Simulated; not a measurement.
# S4GeHgAu2, PBE: a self-consistent calculation at fixed positions

Program: an electronic-structure code (development build), plane waves with its own PAW datasets. The cell is a known structure type with other elements put in, then strained and with its atoms displaced. It was generated, and needn't be a real material.

## Input

Lengths are in Å, energies in eV and positions fractional. Keys for the starting density, mixing and convergence are left out.

```yaml
crystal:
  lattice:
    - [0.027235, 5.617453, -0.013552]
    - [5.658792, 0.027235, -0.035039]
    - [2.876672, 2.835362, -5.465612]
  atoms:
    - { symbol: S, position: [0.410892, 0.383105, 0.718883] }
    - { symbol: S, position: [0.59715, 0.140597, 0.23756] }
    - { symbol: S, position: [0.856923, 0.79784, 0.785506] }
    - { symbol: S, position: [0.132215, 0.624731, 0.244447] }
    - { symbol: Ge, position: [0.520366, 0.545319, 0.991733] }
    - { symbol: Hg, position: [0.027733, 0.011845, 0.003451] }
    - { symbol: Au, position: [0.744678, 0.294639, 0.499948] }
    - { symbol: Au, position: [0.226219, 0.743686, 0.489483] }
kpoints:
  mp_grid: { grid: [4, 4, 4], shift: [0.5, 0.0, 0.5] }
magnetization:
  spin_polarized: false
scf:
  occupations: { method: fermi_dirac }
  lower_state_search: "off"
hamiltonian:
  pseudopotentials: { kind: paw }
  xc: pbe
basis:
  ecutwfc: 420
```

## Result

- Free energy: -48013.3602 eV per cell, -6001.6700 eV per atom (its zero depends on the PAW datasets)
- Energy extrapolated to zero smearing: -48013.3545 eV per cell
- Valence electrons: 96
- k-points at the start of the run: 32
- Spin: not polarised

Electrons near each atom are the smooth valence density's integral over a sphere (radii in Å: S 1.32, Ge 1.40, Hg 1.40, Au 1.40). The spheres may overlap, only waves up to 11 Å⁻¹ are summed, and the values aren't ionic charges.

| Atom | Electrons |
|---|---|
| S 1 | 5.77 |
| S 2 | 5.34 |
| S 3 | 5.77 |
| S 4 | 5.69 |
| Ge 5 | 13.41 |
| Hg 6 | 18.71 |
| Au 7 | 18.16 |
| Au 8 | 18.07 |

Long-wave Fourier components of the smooth valence density, as its integral over the cell times exp(-iG·r), in electrons:

| h k l | d, Å | Re | Im |
|---|---|---|---|
| 0 0 1 | 5.441 | -2.55 | -0.96 |
| 0 1 1 | 5.046 | 10.5 | 0.29 |
| 1 0 1 | 5.001 | 0.95 | -1.66 |
| 0 1 0 | 4.995 | -2.13 | 3.61 |
| 1 0 0 | 4.982 | 4.69 | -0.75 |
| 1 1 1 | 4.006 | -2.75 | -8.57 |
| 1 -1 0 | 3.967 | -2.13 | -8.61 |
| 1 1 2 | 3.245 | 47.7 | -17.5 |
| 1 -1 -1 | 3.214 | 46.1 | -6.93 |
| 1 1 0 | 3.207 | 44.9 | 3.01 |
| 1 -1 1 | 3.198 | 47.1 | 17.3 |
| 0 1 2 | 3.071 | -2.95 | 1.05 |
| 1 0 2 | 3.054 | 5.22 | -0.45 |
| 1 0 -1 | 3.041 | 4.32 | 0.80 |

This state isn't known to be the ground state.
